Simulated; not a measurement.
# O4SbY, r2SCAN: a self-consistent calculation at fixed positions

Program: an electronic-structure code (development build), plane waves with its own PAW datasets. The cell is a known structure type with other elements put in, at an estimated volume. It was generated, and needn't be a real material.

## Input

Lengths are in Å, energies in eV and positions fractional. Keys for the starting density, mixing and convergence are left out.

```yaml
crystal:
  lattice:
    - [0.0, -2.102797, 3.400796]
    - [1.239554, -1.698613, -3.400796]
    - [6.448767, 0.0, 0.0]
  atoms:
    - { symbol: O, position: [0.65, 0.3, 0.05] }
    - { symbol: O, position: [0.35, 0.7, 0.95] }
    - { symbol: Sb, position: [0.5, 0.0, 0.5] }
    - { symbol: "Y", position: [0.0, 0.0, 0.0] }
    - { symbol: O, position: [0.887, 0.774, 0.339] }
    - { symbol: O, position: [0.113, 0.226, 0.661] }
kpoints:
  mp_grid: { grid: [5, 6, 3], shift: [0.0, 0.0, 0.0] }
magnetization:
  spin_polarized: false
scf:
  occupations: { method: fermi_dirac }
  lower_state_search: "off"
hamiltonian:
  pseudopotentials: { kind: paw }
  xc: r2scan
basis:
  ecutwfc: 500
```

## Result

- Free energy: -12631.4863 eV per cell, -2105.2477 eV per atom (its zero depends on the PAW datasets)
- Energy extrapolated to zero smearing: -12631.3871 eV per cell
- Valence electrons: 50
- k-points at the start of the run: 46
- Spin: not polarised

Electrons near each atom are the smooth valence density's integral over a sphere (radii in Å: O 0.95, Sb 1.40, Y 1.40). The spheres may overlap, only waves up to 11 Å⁻¹ are summed, and the values aren't ionic charges.

| Atom | Electrons |
|---|---|
| O 1 | 5.54 |
| O 2 | 5.54 |
| Sb 3 | 12.49 |
| Y 4 | 9.34 |
| O 5 | 5.62 |
| O 6 | 5.62 |

Long-wave Fourier components of the smooth valence density, as its integral over the cell times exp(-iG·r), in electrons:

| h k l | d, Å | Re | Im |
|---|---|---|---|
| 0 0 1 | 6.021 | 0.95 | 0.00 |
| 0 1 1 | 3.401 | -1.79 | 0.00 |
| 1 0 0 | 3.401 | -1.79 | 0.00 |
| 1 -1 0 | 3.401 | -1.79 | 0.00 |
| 0 1 0 | 3.233 | 13.5 | 0.00 |
| 1 0 1 | 3.233 | 13.5 | 0.00 |
| 1 -1 -1 | 3.233 | 13.5 | 0.00 |
| 0 0 2 | 3.011 | 17.4 | 0.00 |
| 0 1 2 | 2.748 | -2.01 | 0.00 |
| 1 0 -1 | 2.748 | -2.01 | 0.00 |
| 1 -1 1 | 2.748 | -2.01 | 0.00 |
| 1 0 2 | 2.500 | -10.4 | 0.00 |
| 0 1 -1 | 2.500 | -10.4 | 0.00 |
| 1 -1 -2 | 2.500 | -10.4 | 0.00 |

This state isn't known to be the ground state.
